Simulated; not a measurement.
# I4Te3, PBE: a self-consistent calculation at fixed positions

Program: an electronic-structure code (development build), plane waves with its own PAW datasets. The cell is a crystal's, with a point defect. It was generated, and needn't be a real material.

## Input

Lengths are in Å, energies in eV and positions fractional. Keys for the starting density, mixing and convergence are left out.

```yaml
crystal:
  lattice:
    - [0.060697, 4.271568, -0.093791]
    - [7.353958, -2.024151, 0.005444]
    - [-0.196531, 2.343383, -9.742429]
  atoms:
    - { symbol: I, position: [0.661792, 0.109469, 0.832966] }
    - { symbol: I, position: [0.359815, 0.871211, 0.179382] }
    - { symbol: Te, position: [0.926839, 0.712016, 0.844031] }
    - { symbol: Te, position: [0.070239, 0.318395, 0.156576] }
    - { symbol: I, position: [0.136213, 0.777142, 0.548189] }
    - { symbol: I, position: [0.85299, 0.236702, 0.463373] }
    - { symbol: Te, position: [0.301884, 0.418451, 0.827361] }
kpoints:
  mp_grid: { grid: [5, 3, 2], shift: [0.5, 0.5, 0.0] }
magnetization:
  spin_polarized: false
scf:
  occupations: { method: fermi_dirac, width: 0.0128 }
  lower_state_search: "off"
hamiltonian:
  pseudopotentials: { kind: paw }
  xc: pbe
basis:
  ecutwfc: 420
```

## Result

- Free energy: -50990.3347 eV per cell, -7284.3335 eV per atom (its zero depends on the PAW datasets)
- Energy extrapolated to zero smearing: -50990.3318 eV per cell
- Valence electrons: 116
- k-points at the start of the run: 16
- Spin: not polarised

Electrons near each atom are the smooth valence density's integral over a sphere (radii in Å: I 1.40, Te 1.40). The spheres may overlap, only waves up to 11 Å⁻¹ are summed, and the values aren't ionic charges.

| Atom | Electrons |
|---|---|
| I 1 | 15.01 |
| I 2 | 14.94 |
| Te 3 | 13.87 |
| Te 4 | 13.75 |
| I 5 | 14.95 |
| I 6 | 14.94 |
| Te 7 | 13.87 |

Long-wave Fourier components of the smooth valence density, as its integral over the cell times exp(-iG·r), in electrons:

| h k l | d, Å | Re | Im |
|---|---|---|---|
| 0 0 1 | 9.690 | 7.52 | 13.6 |
| 0 1 0 | 7.381 | 4.58 | -4.92 |
| 0 1 -1 | 5.925 | 1.31 | 5.05 |
| 0 1 1 | 5.819 | -9.22 | -9.44 |
| 0 0 2 | 4.845 | -8.68 | 9.75 |
| 0 1 -2 | 4.085 | -10.2 | 5.75 |
| 1 0 1 | 4.073 | -23.5 | -5.73 |
| 1 -1 1 | 4.018 | 23.1 | 16.6 |
| 0 1 2 | 4.016 | 11.9 | -5.34 |
| 1 0 0 | 4.012 | 18.0 | -9.10 |
| 1 -1 0 | 3.943 | -29.6 | 9.66 |
| 0 2 0 | 3.690 | -31.9 | 14.7 |
| 1 0 2 | 3.541 | -9.90 | 3.70 |
| 1 -1 2 | 3.516 | -5.10 | 2.46 |

This state isn't known to be the ground state.
